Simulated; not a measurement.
# F10Rb, r2SCAN: a self-consistent calculation at fixed positions

Program: an electronic-structure code (development build), plane waves with its own PAW datasets. The system is an isolated atom, molecule or cluster in a periodic box.

## Input

Lengths are in Å, energies in eV and positions fractional. Keys for the starting density, mixing and convergence are left out.

```yaml
crystal:
  lattice:
    - [13.309238, 0.0, 0.0]
    - [0.0, 13.309238, 0.0]
    - [0.0, 0.0, 13.309238]
  atoms:
    - { symbol: F, position: [0.5, 0.5, 0.695808836] }
    - { symbol: Rb, position: [0.5, 0.5, 0.5] }
    - { symbol: F, position: [0.5, 0.5, 0.304191164] }
    - { symbol: F, position: [0.401812756, 0.266220847, 0.5] }
    - { symbol: F, position: [0.266220847, 0.401812756, 0.5] }
    - { symbol: F, position: [0.598187244, 0.266220847, 0.5] }
    - { symbol: F, position: [0.266220847, 0.598187244, 0.5] }
    - { symbol: F, position: [0.733779153, 0.401812756, 0.5] }
    - { symbol: F, position: [0.733779153, 0.598187244, 0.5] }
    - { symbol: F, position: [0.401812756, 0.733779153, 0.5] }
    - { symbol: F, position: [0.598187244, 0.733779153, 0.5] }
kpoints:
  mp_grid: { grid: [1, 1, 1], shift: [0.0, 0.0, 0.0] }
magnetization:
  spin_polarized: false
scf:
  occupations: { method: fermi_dirac, width: 0.0266 }
  lower_state_search: "off"
hamiltonian:
  pseudopotentials: { kind: paw }
  xc: r2scan
basis:
  ecutwfc: 500
```

## Result

- Free energy: -11337.4024 eV per cell, -1030.6729 eV per atom (its zero depends on the PAW datasets)
- Energy extrapolated to zero smearing: -11337.2891 eV per cell
- Valence electrons: 79
- k-points at the start of the run: 1
- Spin: not polarised

Electrons near each atom are the smooth valence density's integral over a sphere (radii in Å: F 0.96, Rb 1.40). The spheres may overlap, only waves up to 11 Å⁻¹ are summed, and the values aren't ionic charges.

| Atom | Electrons |
|---|---|
| F 1 | 6.36 |
| Rb 2 | 7.43 |
| F 3 | 6.36 |
| F 4 | 6.29 |
| F 5 | 6.29 |
| F 6 | 6.29 |
| F 7 | 6.29 |
| F 8 | 6.29 |
| F 9 | 6.29 |
| F 10 | 6.29 |
| F 11 | 6.29 |

Long-wave Fourier components of the smooth valence density, as its integral over the cell times exp(-iG·r), in electrons:

| h k l | d, Å | Re | Im |
|---|---|---|---|
| 0 0 1 | 13.309 | -68.2 | 0.00 |
| 0 1 0 | 13.309 | -47.5 | 0.00 |
| 1 0 0 | 13.309 | -47.5 | 0.00 |
| 0 1 1 | 9.411 | 37.4 | 0.00 |
| 0 1 -1 | 9.411 | 37.4 | 0.00 |
| 1 0 1 | 9.411 | 37.4 | 0.00 |
| 1 0 -1 | 9.411 | 37.4 | 0.00 |
| 1 1 0 | 9.411 | 26.1 | 0.00 |
| 1 -1 0 | 9.411 | 26.1 | 0.00 |
| 1 1 1 | 7.684 | -16.5 | 0.00 |
| 1 1 -1 | 7.684 | -16.5 | 0.00 |
| 1 -1 1 | 7.684 | -16.5 | 0.00 |
| 1 -1 -1 | 7.684 | -16.5 | 0.00 |
| 0 0 2 | 6.655 | 49.7 | 0.00 |

This state isn't known to be the ground state.
